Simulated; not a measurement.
# RuLaO2, r2SCAN: a self-consistent calculation at fixed positions

Program: an electronic-structure code (development build), plane waves with its own PAW datasets. The cell is a known structure type with other elements put in, then strained and with its atoms displaced. It was generated, and needn't be a real material.

## Input

Lengths are in Å, energies in eV and positions fractional. Keys for the starting density, mixing and convergence are left out.

```yaml
crystal:
  lattice:
    - [1.533908, 2.759276, 0.129331]
    - [-1.629904, 2.814699, 0.047351]
    - [0.181313, -1.672194, 6.259156]
  atoms:
    - { symbol: Ru, position: [0.483173, 0.524246, 0.491843] }
    - { symbol: La, position: [0.02304, 0.965562, 0.007247] }
    - { symbol: O, position: [0.237822, 0.233438, 0.698719] }
    - { symbol: O, position: [0.764822, 0.803358, 0.283088] }
kpoints:
  mp_grid: { grid: [7, 6, 3], shift: [0.0, 0.0, 0.0] }
magnetization:
  spin_polarized: false
scf:
  occupations: { method: fermi_dirac }
  lower_state_search: "off"
hamiltonian:
  pseudopotentials: { kind: paw }
  xc: r2scan
basis:
  ecutwfc: 500
```

## Result

- Free energy: -13292.3314 eV per cell, -3323.0829 eV per atom (its zero depends on the PAW datasets)
- Energy extrapolated to zero smearing: -13292.2900 eV per cell
- Valence electrons: 39
- k-points at the start of the run: 64
- Spin: not polarised

Electrons near each atom are the smooth valence density's integral over a sphere (radii in Å: Ru 1.40, La 1.40, O 0.95). The spheres may overlap, only waves up to 11 Å⁻¹ are summed, and the values aren't ionic charges.

| Atom | Electrons |
|---|---|
| Ru 1 | 14.85 |
| La 2 | 8.48 |
| O 3 | 5.63 |
| O 4 | 5.68 |

Long-wave Fourier components of the smooth valence density, as its integral over the cell times exp(-iG·r), in electrons:

| h k l | d, Å | Re | Im |
|---|---|---|---|
| 0 0 1 | 6.303 | -8.54 | -1.27 |
| 0 0 2 | 3.151 | 6.51 | -0.30 |
| 0 1 0 | 2.756 | -3.66 | 1.86 |
| 1 1 -1 | 2.728 | -5.80 | 1.32 |
| 1 1 0 | 2.715 | 4.15 | 0.83 |
| 1 0 0 | 2.706 | -4.74 | -1.39 |
| 0 1 -1 | 2.688 | 3.47 | 0.50 |
| 1 0 -1 | 2.551 | 3.24 | 0.67 |
| 1 0 1 | 2.426 | 17.2 | 1.08 |
| 0 1 1 | 2.389 | 16.5 | -0.74 |
| 1 1 -2 | 2.335 | 16.3 | -2.40 |
| 1 1 1 | 2.311 | -1.19 | -0.23 |
| 0 1 -2 | 2.261 | -2.82 | 1.94 |
| 1 0 -2 | 2.127 | -2.01 | -0.48 |

This state isn't known to be the ground state.
